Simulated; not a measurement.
# V7N7, a composed functional: a self-consistent calculation at fixed positions

Program: an electronic-structure code (development build), plane waves with its own PAW datasets. The cell is a slab in vacuum. It was generated, and needn't be a real material.

## Input

Lengths are in Å, energies in eV and positions fractional. Keys for the starting density, mixing and convergence are left out.

```yaml
crystal:
  lattice:
    - [2.984576, 0.0, 0.0]
    - [1.418403, 2.59137, 0.0]
    - [0.0, 0.0, 31.968944]
  atoms:
    - { symbol: V, position: [0.245249, 0.328271, 0.056434] }
    - { symbol: V, position: [0.598414, 0.58423, 0.132626] }
    - { symbol: V, position: [0.915947, 0.849457, 0.216817] }
    - { symbol: V, position: [0.268513, 0.294563, 0.292119] }
    - { symbol: V, position: [0.67129, 0.522786, 0.381968] }
    - { symbol: V, position: [0.019223, 0.873517, 0.455882] }
    - { symbol: V, position: [0.301996, 0.26366, 0.529431] }
    - { symbol: "N", position: [0.600696, 0.505498, 0.022976] }
    - { symbol: "N", position: [0.855202, 0.959585, 0.098279] }
    - { symbol: "N", position: [0.249443, 0.2644, 0.174175] }
    - { symbol: "N", position: [0.70831, 0.582227, 0.261056] }
    - { symbol: "N", position: [0.963111, 0.887602, 0.335884] }
    - { symbol: "N", position: [0.393178, 0.194623, 0.420859] }
    - { symbol: "N", position: [0.644959, 0.532442, 0.496783] }
kpoints:
  mp_grid: { grid: [7, 7, 1], shift: [0.0, 0.0, 0.0] }
magnetization:
  spin_polarized: false
scf:
  occupations: { method: cold, width: 0.1012 }
  lower_state_search: "off"
hamiltonian:
  pseudopotentials: { kind: paw }
  xc: { exchange: slater, correlation: lyp }
basis:
  ecutwfc: 420
```

## Result

- Free energy: -22444.4569 eV per cell, -1603.1755 eV per atom (its zero depends on the PAW datasets)
- Energy extrapolated to zero smearing: -22444.4540 eV per cell
- Valence electrons: 126
- k-points at the start of the run: 25
- Spin: not polarised

Electrons near each atom are the smooth valence density's integral over a sphere (radii in Å: V 1.40, N 1.02). The spheres may overlap, only waves up to 11 Å⁻¹ are summed, and the values aren't ionic charges.

| Atom | Electrons |
|---|---|
| V 1 | 13.03 |
| V 2 | 12.84 |
| V 3 | 12.66 |
| V 4 | 13.04 |
| V 5 | 12.49 |
| V 6 | 12.85 |
| V 7 | 12.56 |
| N 8 | 4.73 |
| N 9 | 4.97 |
| N 10 | 4.81 |
| N 11 | 5.10 |
| N 12 | 4.73 |
| N 13 | 4.98 |
| N 14 | 4.98 |

Long-wave Fourier components of the smooth valence density, as its integral over the cell times exp(-iG·r), in electrons:

| h k l | d, Å | Re | Im |
|---|---|---|---|
| 0 0 1 | 31.969 | -15.5 | -68.8 |
| 0 0 2 | 15.985 | 13.5 | -5.58 |
| 0 0 3 | 10.656 | -14.8 | -18.6 |
| 0 0 4 | 7.992 | 9.85 | -7.93 |
| 0 0 5 | 6.394 | -11.3 | -9.31 |
| 0 0 6 | 5.328 | -1.09 | -7.34 |
| 0 0 7 | 4.567 | -2.39 | 3.38 |
| 0 0 8 | 3.996 | 0.47 | -13.5 |
| 0 0 9 | 3.552 | -4.79 | 1.35 |
| 0 0 10 | 3.197 | -3.61 | -7.91 |
| 0 0 11 | 2.906 | -2.46 | -6.88 |
| 0 0 12 | 2.664 | -27.7 | 1.54 |
| 1 0 0 | 2.618 | -1.32 | -2.87 |
| 1 0 1 | 2.609 | 1.29 | 0.20 |

This state isn't known to be the ground state.
